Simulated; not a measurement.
# F11NaZr2Ag, r2SCAN: a self-consistent calculation at fixed positions

Program: an electronic-structure code (development build), plane waves with its own PAW datasets. The cell is a slab in vacuum. It was generated, and needn't be a real material.

## Input

Lengths are in Å, energies in eV and positions fractional. Keys for the starting density, mixing and convergence are left out.

```yaml
crystal:
  lattice:
    - [7.798796, 0.0, 0.0]
    - [-1.975984, -5.447845, 0.0]
    - [0.0, 0.0, 21.1160632]
  atoms:
    - { symbol: F, position: [0.219271, 0.395513, 0.53181718] }
    - { symbol: F, position: [0.626547, 0.332247, 0.41202793] }
    - { symbol: F, position: [0.968064, 0.278813, 0.43787411] }
    - { symbol: F, position: [0.897549, 0.464574, 0.50765255] }
    - { symbol: Na, position: [0.845953, 0.713592, 0.59349533] }
    - { symbol: F, position: [0.46478, 0.88201, 0.47328625] }
    - { symbol: F, position: [0.304461, 0.511892, 0.40253716] }
    - { symbol: F, position: [0.586076, 0.261189, 0.53956836] }
    - { symbol: Zr, position: [0.149955, 0.580875, 0.47561168] }
    - { symbol: Zr, position: [0.720483, 0.142319, 0.47119009] }
    - { symbol: F, position: [0.114671, 0.822722, 0.40745598] }
    - { symbol: F, position: [0.770883, 0.935008, 0.53495249] }
    - { symbol: F, position: [0.701315, 0.914572, 0.40396412] }
    - { symbol: F, position: [0.179468, 0.851516, 0.54445071] }
    - { symbol: Ag, position: [0.372828, 0.229605, 0.59746285] }
kpoints:
  mp_grid: { grid: [3, 4, 1], shift: [0.0, 0.5, 0.0] }
magnetization:
  spin_polarized: false
scf:
  occupations: { method: fermi_dirac }
  lower_state_search: "off"
hamiltonian:
  pseudopotentials: { kind: paw }
  xc: r2scan
efield:
  axis: 3
  dipole_correction: true
basis:
  ecutwfc: 500
```

## Result

- Free energy: -26399.6198 eV per cell, -1759.9747 eV per atom (its zero depends on the PAW datasets)
- Energy extrapolated to zero smearing: -26399.4767 eV per cell
- Valence electrons: 129
- k-points at the start of the run: 6
- Spin: not polarised

Electrons near each atom are the smooth valence density's integral over a sphere (radii in Å: F 0.96, Na 1.40, Zr 1.40, Ag 1.40). The spheres may overlap, only waves up to 11 Å⁻¹ are summed, and the values aren't ionic charges.

| Atom | Electrons |
|---|---|
| F 1 | 6.86 |
| F 2 | 6.68 |
| F 3 | 6.87 |
| F 4 | 6.88 |
| Na 5 | 8.32 |
| F 6 | 6.72 |
| F 7 | 6.59 |
| F 8 | 6.80 |
| Zr 9 | 10.71 |
| Zr 10 | 10.97 |
| F 11 | 6.61 |
| F 12 | 6.82 |
| F 13 | 6.68 |
| F 14 | 6.73 |
| Ag 15 | 17.92 |

Long-wave Fourier components of the smooth valence density, as the integral over the cell of the density times exp(-iG·r), in electrons:

| h k l | d, Å | Re | Im |
|---|---|---|---|
| 0 0 1 | 21.116 | -117 | -1.02 |
| 0 0 2 | 10.558 | 83.9 | 1.80 |
| 1 0 0 | 7.331 | -2.89 | -2.21 |
| 0 0 3 | 7.039 | -42.0 | -2.01 |
| 1 0 1 | 6.926 | 6.03 | -3.10 |
| 1 0 -1 | 6.926 | -3.62 | 5.16 |
| 1 0 2 | 6.022 | -4.95 | 8.53 |
| 1 0 -2 | 6.022 | 10.9 | -4.77 |
| 0 1 0 | 5.448 | -1.39 | -13.4 |
| 1 -1 0 | 5.328 | -14.6 | -4.17 |
| 0 0 4 | 5.279 | 4.37 | 1.28 |
| 0 1 1 | 5.275 | 7.15 | 13.6 |
| 0 1 -1 | 5.275 | -4.31 | 10.2 |
| 1 -1 1 | 5.166 | 32.4 | 14.2 |

This state isn't known to be the ground state.
